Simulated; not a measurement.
# Pb2Cr2O8, r2SCAN: a self-consistent calculation at fixed positions

Program: an electronic-structure code (development build), plane waves with its own PAW datasets. The cell is a known structure type with other elements put in, at an estimated volume. It was generated, and needn't be a real material.

## Input

Lengths are in Å, energies in eV and positions fractional. Keys for the starting density, mixing and convergence are left out.

```yaml
crystal:
  lattice:
    - [0.0, 5.342307, 0.0]
    - [5.342307, 0.0, 0.0]
    - [2.671154, 2.671154, -5.889108]
  atoms:
    - { symbol: Pb, position: [0.875, 0.625, 0.75] }
    - { symbol: Pb, position: [0.125, 0.375, 0.25] }
    - { symbol: Cr, position: [0.375, 0.125, 0.75] }
    - { symbol: Cr, position: [0.625, 0.875, 0.25] }
    - { symbol: O, position: [0.15524, 0.27492, 0.91352] }
    - { symbol: O, position: [0.77492, 0.93124, 0.41352] }
    - { symbol: O, position: [0.43124, 0.81156, 0.91352] }
    - { symbol: O, position: [0.31156, 0.65524, 0.41352] }
    - { symbol: O, position: [0.84476, 0.72508, 0.08648] }
    - { symbol: O, position: [0.22508, 0.06876, 0.58648] }
    - { symbol: O, position: [0.56876, 0.18844, 0.08648] }
    - { symbol: O, position: [0.68844, 0.34476, 0.58648] }
kpoints:
  mp_grid: { grid: [4, 4, 3], shift: [0.5, 0.5, 0.5] }
magnetization:
  spin_polarized: false
scf:
  occupations: { method: fermi_dirac }
  lower_state_search: "off"
hamiltonian:
  pseudopotentials: { kind: paw }
  xc: r2scan
basis:
  ecutwfc: 500
```

## Result

- Free energy: -35154.8604 eV per cell, -2929.5717 eV per atom (its zero depends on the PAW datasets)
- Energy extrapolated to zero smearing: -35154.8595 eV per cell
- Valence electrons: 104
- k-points at the start of the run: 24
- Spin: not polarised

Electrons near each atom are the smooth valence density's integral over a sphere (radii in Å: Pb 1.40, Cr 1.40, O 0.95). The spheres may overlap, only waves up to 11 Å⁻¹ are summed, and the values aren't ionic charges.

| Atom | Electrons |
|---|---|
| Pb 1 | 11.74 |
| Pb 2 | 11.74 |
| Cr 3 | 15.50 |
| Cr 4 | 15.50 |
| O 5 | 5.63 |
| O 6 | 5.63 |
| O 7 | 5.63 |
| O 8 | 5.63 |
| O 9 | 5.63 |
| O 10 | 5.63 |
| O 11 | 5.63 |
| O 12 | 5.63 |

Long-wave Fourier components of the smooth valence density, as its integral over the cell times exp(-iG·r), in electrons:

| h k l | d, Å | Re | Im |
|---|---|---|---|
| 1 0 0 | 4.865 | -7.58 | 0.00 |
| 0 1 0 | 4.865 | 7.58 | 0.00 |
| 0 1 1 | 4.865 | 7.58 | 0.00 |
| 1 0 1 | 4.865 | 7.58 | 0.00 |
| 1 -1 -1 | 3.180 | -36.0 | 0.00 |
| 1 1 0 | 3.180 | -36.0 | 0.00 |
| 1 1 2 | 3.180 | 36.0 | 0.00 |
| 1 -1 1 | 3.180 | 36.0 | 0.00 |
| 1 0 -1 | 3.164 | -9.43 | 0.00 |
| 0 1 2 | 3.164 | -9.43 | 0.00 |
| 0 1 -1 | 3.164 | -9.43 | 0.00 |
| 1 0 2 | 3.164 | 9.43 | 0.00 |
| 0 0 2 | 2.945 | -16.3 | 0.00 |
| 0 2 1 | 2.671 | 11.5 | 0.00 |

This state isn't known to be the ground state.
